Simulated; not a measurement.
# Rh3CeAu2, r2SCAN: a self-consistent calculation at fixed positions

Program: an electronic-structure code (development build), plane waves with its own PAW datasets. The cell is a known structure type with other elements put in, at an estimated volume. It was generated, and needn't be a real material.

## Input

Lengths are in Å, energies in eV and positions fractional. Keys for the starting density, mixing and convergence are left out.

```yaml
crystal:
  lattice:
    - [5.597248, 0.0, 0.0]
    - [-2.798624, 4.847362, 0.0]
    - [0.0, 0.0, 4.325057]
  atoms:
    - { symbol: Rh, position: [0.5, 0.0, 0.5] }
    - { symbol: Rh, position: [0.5, 0.5, 0.5] }
    - { symbol: Rh, position: [0.0, 0.5, 0.5] }
    - { symbol: Ce, position: [0.0, 0.0, 0.0] }
    - { symbol: Au, position: [0.3333, 0.6667, 0.0] }
    - { symbol: Au, position: [0.6666, 0.3333, 0.0] }
kpoints:
  mp_grid: { grid: [4, 4, 4], shift: [0.0, 0.0, 0.0] }
magnetization:
  spin_polarized: false
scf:
  occupations: { method: fermi_dirac, width: 0.0749 }
  lower_state_search: standard
hamiltonian:
  pseudopotentials: { kind: paw }
  xc: r2scan
basis:
  ecutwfc: 500
```

## Result

- Free energy: -52164.2922 eV per cell, -8694.0487 eV per atom (its zero depends on the PAW datasets)
- Energy extrapolated to zero smearing: -52164.2078 eV per cell
- Valence electrons: 101
- k-points at the start of the run: 21
- Spin: not polarised

Electrons near each atom are the smooth valence density's integral over a sphere (radii in Å: Rh 1.40, Ce 1.40, Au 1.40). The spheres may overlap, only waves up to 11 Å⁻¹ are summed, and the values aren't ionic charges.

| Atom | Electrons |
|---|---|
| Rh 1 | 16.21 |
| Rh 2 | 16.21 |
| Rh 3 | 16.21 |
| Ce 4 | 9.13 |
| Au 5 | 18.03 |
| Au 6 | 18.03 |

Long-wave Fourier components of the smooth valence density, as its integral over the cell times exp(-iG·r), in electrons:

| h k l | d, Å | Re | Im |
|---|---|---|---|
| 0 1 0 | 4.847 | -21.8 | 0.00 |
| 1 0 0 | 4.847 | -21.8 | 0.00 |
| 1 -1 0 | 4.847 | -21.8 | 0.00 |
| 0 0 1 | 4.325 | -3.51 | 0.00 |
| 0 1 1 | 3.227 | 3.93 | 0.00 |
| 0 1 -1 | 3.227 | 3.93 | 0.00 |
| 1 0 1 | 3.227 | 3.93 | 0.00 |
| 1 0 -1 | 3.227 | 3.93 | 0.00 |
| 1 -1 1 | 3.227 | 3.93 | 0.00 |
| 1 -1 -1 | 3.227 | 3.93 | 0.00 |
| 1 1 0 | 2.799 | 15.6 | 0.01 |
| 1 -2 0 | 2.799 | 15.6 | 0.01 |
| 2 -1 0 | 2.799 | 15.6 | 0.01 |
| 0 2 0 | 2.424 | 19.4 | 0.00 |

This state isn't known to be the ground state.
